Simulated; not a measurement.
# Hf8Si8Pd8, a composed functional: a self-consistent calculation at fixed positions

Program: an electronic-structure code (development build), plane waves with its own PAW datasets. The cell is disordered. It was generated, and needn't be a real material.

## Input

Lengths are in Å, energies in eV and positions fractional. Keys for the starting density, mixing and convergence are left out.

```yaml
crystal:
  lattice:
    - [7.229701, -0.290796, -0.225846]
    - [0.645533, 7.994624, -0.564804]
    - [1.197589, 0.4306, 7.356379]
  atoms:
    - { symbol: Hf, position: [0.862652, 0.073867, 0.345018] }
    - { symbol: Hf, position: [0.00678, 0.486795, 0.036426] }
    - { symbol: Hf, position: [0.638693, 0.352422, 0.189807] }
    - { symbol: Hf, position: [0.406777, 0.249265, 0.906517] }
    - { symbol: Hf, position: [0.793034, 0.811345, 0.076665] }
    - { symbol: Hf, position: [0.920063, 0.811165, 0.676328] }
    - { symbol: Hf, position: [0.18471, 0.858685, 0.113797] }
    - { symbol: Hf, position: [0.375328, 0.262283, 0.515436] }
    - { symbol: Si, position: [0.721347, 0.342066, 0.523013] }
    - { symbol: Si, position: [0.735627, 0.724832, 0.413672] }
    - { symbol: Si, position: [0.480133, 0.911909, 0.264083] }
    - { symbol: Si, position: [0.200499, 0.999155, 0.426085] }
    - { symbol: Si, position: [0.542338, 0.600476, 0.623837] }
    - { symbol: Si, position: [0.337395, 0.639624, 0.872751] }
    - { symbol: Si, position: [0.317913, 0.55431, 0.164137] }
    - { symbol: Si, position: [0.947884, 0.516892, 0.433377] }
    - { symbol: Pd, position: [0.989598, 0.14309, 0.983398] }
    - { symbol: Pd, position: [0.51084, 0.910743, 0.894063] }
    - { symbol: Pd, position: [0.717865, 0.444338, 0.826849] }
    - { symbol: Pd, position: [0.556427, 0.956629, 0.559482] }
    - { symbol: Pd, position: [0.177053, 0.245592, 0.229751] }
    - { symbol: Pd, position: [0.758206, 0.129848, 0.748375] }
    - { symbol: Pd, position: [0.224321, 0.993727, 0.742709] }
    - { symbol: Pd, position: [0.141451, 0.518657, 0.673029] }
kpoints:
  mp_grid: { grid: [3, 3, 3], shift: [0.0, 0.5, 0.0] }
magnetization:
  spin_polarized: false
scf:
  occupations: { method: fermi_dirac }
  lower_state_search: "off"
hamiltonian:
  pseudopotentials: { kind: paw }
  xc:
    exchange: { pbe: { weight: 1.0, kappa: 0.565, mu: 0.1228 } }
    correlation: { pbe: { weight: 1.0, beta: 0.0753 } }
basis:
  ecutwfc: 420
```

## Result

- Free energy: -184679.4838 eV per cell, -7694.9785 eV per atom (its zero depends on the PAW datasets)
- Energy extrapolated to zero smearing: -184679.2060 eV per cell
- Valence electrons: 384
- k-points at the start of the run: 14
- Spin: not polarised

Electrons near each atom are the smooth valence density's integral over a sphere (radii in Å: Hf 1.40, Si 1.40, Pd 1.40). The spheres may overlap, only waves up to 11 Å⁻¹ are summed, and the values aren't ionic charges.

| Atom | Electrons |
|---|---|
| Hf 1 | 24.11 |
| Hf 2 | 24.08 |
| Hf 3 | 24.00 |
| Hf 4 | 23.96 |
| Hf 5 | 24.14 |
| Hf 6 | 23.91 |
| Hf 7 | 24.21 |
| Hf 8 | 24.09 |
| Si 9 | 3.99 |
| Si 10 | 3.93 |
| Si 11 | 3.59 |
| Si 12 | 3.84 |
| Si 13 | 3.64 |
| Si 14 | 3.75 |
| Si 15 | 3.47 |
| Si 16 | 3.59 |
| Pd 17 | 17.43 |
| Pd 18 | 17.59 |
| Pd 19 | 17.51 |
| Pd 20 | 17.72 |
| Pd 21 | 17.54 |
| Pd 22 | 17.51 |
| Pd 23 | 17.56 |
| Pd 24 | 17.45 |

Long-wave Fourier components of the smooth valence density, as the integral over the cell of the density times exp(-iG·r), in electrons:

| h k l | d, Å | Re | Im |
|---|---|---|---|
| 0 1 0 | 8.033 | 44.5 | -40.6 |
| 0 0 1 | 7.405 | 48.4 | 21.5 |
| 1 0 0 | 7.174 | 20.5 | 13.7 |
| 1 0 1 | 5.515 | 26.2 | -16.8 |
| 1 1 0 | 5.468 | -20.7 | 38.4 |
| 0 1 -1 | 5.457 | -1.68 | 2.92 |
| 0 1 1 | 5.433 | -29.4 | 14.8 |
| 1 -1 0 | 5.241 | 10.8 | -31.7 |
| 1 0 -1 | 4.853 | 16.6 | 19.4 |
| 1 1 1 | 4.611 | -14.4 | -59.4 |
| 1 -1 1 | 4.485 | 1.27 | -33.9 |
| 1 1 -1 | 4.214 | 19.6 | -4.18 |
| 1 -1 -1 | 4.097 | -25.7 | 0.25 |
| 0 2 0 | 4.017 | -5.16 | 53.5 |

This state isn't known to be the ground state.
